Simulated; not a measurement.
# Ca2Sn2O6, a composed functional: a self-consistent calculation at fixed positions

Program: an electronic-structure code (development build), plane waves with its own PAW datasets. The cell is strained, with displaced atoms. It was generated, and needn't be a real material.

## Input

Lengths are in Å, energies in eV and positions fractional. Keys for the starting density, mixing and convergence are left out.

```yaml
crystal:
  lattice:
    - [2.604662, -1.82999, -4.671273]
    - [0.008803, 3.043555, -4.626209]
    - [3.518704, 1.786584, 4.630124]
  atoms:
    - { symbol: Ca, position: [0.368465, 0.40438, 0.111979] }
    - { symbol: Ca, position: [0.627983, 0.647692, 0.907061] }
    - { symbol: Sn, position: [0.139344, 0.150803, 0.446609] }
    - { symbol: Sn, position: [0.862862, 0.850434, 0.546115] }
    - { symbol: O, position: [0.538874, 0.968282, 0.697213] }
    - { symbol: O, position: [0.208491, 0.620642, 0.735112] }
    - { symbol: O, position: [0.940157, 0.215815, 0.694845] }
    - { symbol: O, position: [0.446847, 0.048156, 0.291145] }
    - { symbol: O, position: [0.7692, 0.427141, 0.277486] }
    - { symbol: O, position: [0.071647, 0.828374, 0.300118] }
kpoints:
  mp_grid: { grid: [4, 4, 4], shift: [0.0, 0.5, 0.0] }
magnetization:
  spin_polarized: false
scf:
  occupations: { method: fermi_dirac }
  lower_state_search: "off"
hamiltonian:
  pseudopotentials: { kind: paw }
  xc: { exchange: r2scan, correlation: pbe }
total_charge: -2
basis:
  ecutwfc: 500
```

## Result

- Free energy: -19114.7026 eV per cell, -1911.4703 eV per atom (its zero depends on the PAW datasets)
- Energy extrapolated to zero smearing: -19114.6839 eV per cell
- Valence electrons: 86
- k-points at the start of the run: 32
- Spin: not polarised

Electrons near each atom are the smooth valence density's integral over a sphere (radii in Å: Ca 1.40, Sn 1.40, O 0.95). The spheres may overlap, only waves up to 11 Å⁻¹ are summed, and the values aren't ionic charges.

| Atom | Electrons |
|---|---|
| Ca 1 | 8.82 |
| Ca 2 | 8.71 |
| Sn 3 | 13.44 |
| Sn 4 | 13.01 |
| O 5 | 5.81 |
| O 6 | 5.86 |
| O 7 | 5.87 |
| O 8 | 5.79 |
| O 9 | 5.85 |
| O 10 | 6.02 |

Long-wave Fourier components of the smooth valence density, as its integral over the cell times exp(-iG·r), in electrons:

| h k l | d, Å | Re | Im |
|---|---|---|---|
| 0 0 1 | 5.138 | -17.1 | -1.38 |
| 1 0 0 | 4.652 | 5.14 | -0.90 |
| 1 1 -1 | 4.643 | 5.45 | 1.75 |
| 0 1 0 | 4.514 | 7.27 | 1.96 |
| 1 1 0 | 4.109 | -4.07 | -1.45 |
| 0 1 -1 | 4.083 | -12.2 | 1.25 |
| 1 0 -1 | 4.071 | -13.0 | -1.09 |
| 1 0 1 | 3.046 | -22.6 | 0.65 |
| 1 1 -2 | 3.025 | -22.7 | 0.72 |
| 0 1 1 | 2.963 | -25.5 | 2.19 |
| 2 1 -1 | 2.826 | 11.9 | -0.30 |
| 1 2 -1 | 2.768 | 16.6 | -0.65 |
| 1 -1 0 | 2.760 | 11.4 | -0.35 |
| 0 1 -2 | 2.611 | 4.77 | -0.10 |

This state isn't known to be the ground state.
